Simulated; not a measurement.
# PbTiO3, PBE +U: a self-consistent calculation at fixed positions

Program: an electronic-structure code (development build), plane waves with its own PAW datasets. The cell is strained, with displaced atoms. It was generated, and needn't be a real material.

## Input

Lengths are in Å, energies in eV and positions fractional. Keys for the starting density, mixing and convergence are left out.

```yaml
crystal:
  lattice:
    - [3.930345, -0.033962, -0.017704]
    - [-0.033962, 3.91899, -0.069274]
    - [-0.017704, -0.069274, 3.832222]
  atoms:
    - { symbol: Pb, position: [0.964751, 0.984678, 0.007933] }
    - { symbol: Ti, position: [0.517531, 0.521132, 0.483744] }
    - { symbol: O, position: [0.020179, 0.494968, 0.497874] }
    - { symbol: O, position: [0.514403, 0.974321, 0.48599] }
    - { symbol: O, position: [0.504942, 0.516398, 0.013313] }
kpoints:
  mp_grid: { grid: [5, 5, 5], shift: [0.0, 0.0, 0.5] }
magnetization:
  spin_polarized: true
scf:
  occupations: { method: fermi_dirac, width: 0.0366 }
hamiltonian:
  pseudopotentials: { kind: paw }
  xc: pbe
  hubbard:
    projectors: all-electron-ortho-atomic
    sites: [{ species: Ti, l: d, u_eff: 5.82 }]
basis:
  ecutwfc: 420
```

## Result

- Free energy: -16106.8951 eV per cell, -3221.3790 eV per atom (its zero depends on the PAW datasets)
- Energy extrapolated to zero smearing: -16106.8951 eV per cell
- Valence electrons: 44
- k-points at the start of the run: 63
- Spin: collinear, with every site's spin moment under 0.01 μB

Electrons near each atom are the smooth valence density's integral over a sphere (radii in Å: Pb 1.40, Ti 1.40, O 0.95). The spheres may overlap, only waves up to 11 Å⁻¹ are summed, and the values aren't ionic charges.

| Atom | Electrons |
|---|---|
| Pb 1 | 11.85 |
| Ti 2 | 12.30 |
| O 3 | 5.74 |
| O 4 | 5.79 |
| O 5 | 5.80 |

Eigenvalues of the Hubbard occupation matrices (spin up; spin down):

- Ti 2 3d: 0.15 0.16 0.16 0.29 0.31; 0.15 0.16 0.16 0.29 0.31

Long-wave Fourier components of the smooth valence density, as the integral over the cell of the density times exp(-iG·r), in electrons:

| h k l | d, Å | Re | Im |
|---|---|---|---|
| 1 0 0 | 3.930 | -4.45 | 2.93 |
| 0 1 0 | 3.917 | -4.31 | 3.22 |
| 0 0 1 | 3.830 | -4.24 | -2.26 |
| 1 -1 0 | 2.799 | 9.44 | 3.11 |
| 0 1 -1 | 2.789 | 9.00 | -0.78 |
| 1 0 -1 | 2.756 | 8.72 | 0.00 |
| 1 1 0 | 2.750 | 8.59 | 0.01 |
| 1 0 1 | 2.730 | 9.01 | 2.06 |
| 0 1 1 | 2.691 | 9.09 | 0.03 |
| 1 -1 1 | 2.280 | 10.5 | -1.49 |
| 1 1 -1 | 2.268 | 10.5 | 3.16 |
| 1 -1 -1 | 2.240 | 9.98 | 0.08 |
| 1 1 1 | 2.201 | 9.82 | 1.59 |
| 2 0 0 | 1.965 | 17.1 | -0.73 |

This state isn't known to be the ground state.
